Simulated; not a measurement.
# Mn3Nb3F18, PBE: a self-consistent calculation at fixed positions

Program: an electronic-structure code (development build), plane waves with its own PAW datasets. The cell is a slab in vacuum. It was generated, and needn't be a real material.

## Input

Lengths are in Å, energies in eV and positions fractional. Keys for the starting density, mixing and convergence are left out.

```yaml
crystal:
  lattice:
    - [5.212251, 0.0, 0.0]
    - [0.030609, -7.708347, 0.0]
    - [0.0, 0.0, 24.22493937]
  atoms:
    - { symbol: Mn, position: [0.59656, 0.118205, 0.42019751] }
    - { symbol: Mn, position: [0.113882, 0.628401, 0.53416499] }
    - { symbol: Mn, position: [0.648064, 0.150652, 0.64754987] }
    - { symbol: Nb, position: [0.596727, 0.61187, 0.42460025] }
    - { symbol: Nb, position: [0.112837, 0.131279, 0.53458845] }
    - { symbol: Nb, position: [0.616214, 0.662462, 0.64889705] }
    - { symbol: F, position: [0.394294, 0.139949, 0.3517416] }
    - { symbol: F, position: [0.882095, 0.676539, 0.46717112] }
    - { symbol: F, position: [0.420419, 0.194053, 0.57715864] }
    - { symbol: F, position: [0.903036, 0.057679, 0.37126781] }
    - { symbol: F, position: [0.426676, 0.574135, 0.49179685] }
    - { symbol: F, position: [0.923486, 0.099891, 0.60015487] }
    - { symbol: F, position: [0.514938, 0.861188, 0.4251787] }
    - { symbol: F, position: [0.007704, 0.365361, 0.53384878] }
    - { symbol: F, position: [0.517943, 0.904292, 0.64912193] }
    - { symbol: F, position: [0.297446, 0.537863, 0.37977783] }
    - { symbol: F, position: [0.830463, 0.070279, 0.49012999] }
    - { symbol: F, position: [0.323215, 0.59073, 0.60532495] }
    - { symbol: F, position: [0.781311, 0.653382, 0.35087807] }
    - { symbol: F, position: [0.306593, 0.168779, 0.47039966] }
    - { symbol: F, position: [0.809934, 0.694282, 0.5810106] }
    - { symbol: F, position: [0.707022, 0.370868, 0.42193217] }
    - { symbol: F, position: [0.214279, 0.891039, 0.53488252] }
    - { symbol: F, position: [0.722115, 0.418245, 0.64897732] }
kpoints:
  mp_grid: { grid: [4, 3, 1], shift: [0.0, 0.0, 0.0] }
magnetization:
  spin_polarized: false
scf:
  occupations: { method: fermi_dirac, width: 0.022 }
  lower_state_search: "off"
hamiltonian:
  pseudopotentials: { kind: paw }
  xc: pbe
efield:
  axis: 3
  dipole_correction: true
basis:
  ecutwfc: 420
```

## Result

- Free energy: -39902.4048 eV per cell, -1662.6002 eV per atom (its zero depends on the PAW datasets)
- Energy extrapolated to zero smearing: -39902.3651 eV per cell
- Valence electrons: 210
- k-points at the start of the run: 7
- Spin: not polarised

Electrons near each atom are the smooth valence density's integral over a sphere (radii in Å: Mn 1.40, Nb 1.40, F 0.96). The spheres may overlap, only waves up to 11 Å⁻¹ are summed, and the values aren't ionic charges.

| Atom | Electrons |
|---|---|
| Mn 1 | 14.52 |
| Mn 2 | 14.58 |
| Mn 3 | 14.48 |
| Nb 4 | 12.00 |
| Nb 5 | 12.51 |
| Nb 6 | 11.79 |
| F 7 | 6.53 |
| F 8 | 6.77 |
| F 9 | 6.74 |
| F 10 | 6.54 |
| F 11 | 6.80 |
| F 12 | 6.81 |
| F 13 | 6.73 |
| F 14 | 6.77 |
| F 15 | 6.75 |
| F 16 | 6.63 |
| F 17 | 6.76 |
| F 18 | 6.73 |
| F 19 | 6.59 |
| F 20 | 6.78 |
| F 21 | 6.74 |
| F 22 | 6.73 |
| F 23 | 6.75 |
| F 24 | 6.73 |

Long-wave Fourier components of the smooth valence density, as the integral over the cell of the density times exp(-iG·r), in electrons:

| h k l | d, Å | Re | Im |
|---|---|---|---|
| 0 0 1 | 24.225 | -171 | 13.2 |
| 0 0 2 | 12.113 | 81.4 | -13.2 |
| 0 0 3 | 8.075 | 2.99 | 0.46 |
| 0 1 0 | 7.708 | 2.45 | -2.48 |
| 0 1 1 | 7.345 | -2.15 | 1.35 |
| 0 1 -1 | 7.345 | -0.52 | 2.12 |
| 0 1 2 | 6.503 | 0.16 | 1.07 |
| 0 1 -2 | 6.503 | -2.55 | -0.40 |
| 0 0 4 | 6.056 | -38.8 | 12.3 |
| 0 1 3 | 5.576 | 1.52 | -4.09 |
| 0 1 -3 | 5.576 | 5.03 | -1.72 |
| 1 0 0 | 5.212 | -25.2 | 23.5 |
| 1 0 1 | 5.096 | 8.28 | -11.9 |
| 1 0 -1 | 5.096 | 18.1 | -11.2 |

This state isn't known to be the ground state. Spin polarisation was switched off, and a magnetic state may lie much lower.
